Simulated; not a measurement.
# Ni4Pb2La4, PBE: a self-consistent calculation at fixed positions

Program: an electronic-structure code (development build), plane waves with its own PAW datasets. The cell is disordered. It was generated, and needn't be a real material.

## Input

Lengths are in Å, energies in eV and positions fractional. Keys for the starting density, mixing and convergence are left out.

```yaml
crystal:
  lattice:
    - [6.552349, 0.980872, -0.670856]
    - [-0.447533, 6.884119, 0.489947]
    - [-0.534889, 0.46011, 5.544069]
  atoms:
    - { symbol: Ni, position: [0.857525, 0.158358, 0.87456] }
    - { symbol: Ni, position: [0.592572, 0.292958, 0.515887] }
    - { symbol: Ni, position: [0.551963, 0.950576, 0.501924] }
    - { symbol: Ni, position: [0.266008, 0.515771, 0.729844] }
    - { symbol: Pb, position: [0.570989, 0.330698, 0.045874] }
    - { symbol: Pb, position: [0.707515, 0.85528, 0.066302] }
    - { symbol: La, position: [0.357351, 0.657591, 0.247273] }
    - { symbol: La, position: [0.279422, 0.066622, 0.820569] }
    - { symbol: La, position: [0.004627, 0.340829, 0.30015] }
    - { symbol: La, position: [0.827591, 0.592693, 0.712581] }
kpoints:
  mp_grid: { grid: [3, 3, 4], shift: [0.0, 0.5, 0.5] }
magnetization:
  spin_polarized: false
scf:
  occupations: { method: fermi_dirac }
  lower_state_search: "off"
hamiltonian:
  pseudopotentials: { kind: paw }
  xc: pbe
basis:
  ecutwfc: 420
```

## Result

- Free energy: -72171.0947 eV per cell, -7217.1095 eV per atom (its zero depends on the PAW datasets)
- Energy extrapolated to zero smearing: -72170.9422 eV per cell
- Valence electrons: 144
- k-points at the start of the run: 18
- Spin: not polarised

Electrons near each atom are the smooth valence density's integral over a sphere (radii in Å: Ni 1.38, Pb 1.40, La 1.40). The spheres may overlap, only waves up to 11 Å⁻¹ are summed, and the values aren't ionic charges.

| Atom | Electrons |
|---|---|
| Ni 1 | 17.65 |
| Ni 2 | 17.62 |
| Ni 3 | 17.41 |
| Ni 4 | 17.51 |
| Pb 5 | 12.41 |
| Pb 6 | 12.24 |
| La 7 | 8.38 |
| La 8 | 8.33 |
| La 9 | 8.33 |
| La 10 | 8.34 |

Long-wave Fourier components of the smooth valence density, as its integral over the cell times exp(-iG·r), in electrons:

| h k l | d, Å | Re | Im |
|---|---|---|---|
| 0 1 0 | 6.789 | -3.37 | -23.5 |
| 1 0 0 | 6.510 | -29.6 | 20.1 |
| 0 0 1 | 5.410 | -2.86 | 21.5 |
| 1 1 0 | 4.974 | 6.69 | 19.3 |
| 0 1 1 | 4.647 | 12.6 | -4.28 |
| 1 0 -1 | 4.634 | 14.4 | -1.37 |
| 1 -1 0 | 4.465 | -19.0 | 22.1 |
| 1 -1 -1 | 3.966 | 23.2 | 8.97 |
| 0 1 -1 | 3.909 | -6.30 | 3.64 |
| 1 0 1 | 3.808 | 26.6 | 12.6 |
| 1 1 -1 | 3.702 | 23.7 | -10.2 |
| 1 1 1 | 3.622 | 4.24 | 1.03 |
| 0 2 0 | 3.394 | 2.25 | 7.24 |
| 2 0 0 | 3.255 | -5.16 | -5.63 |

This state isn't known to be the ground state.
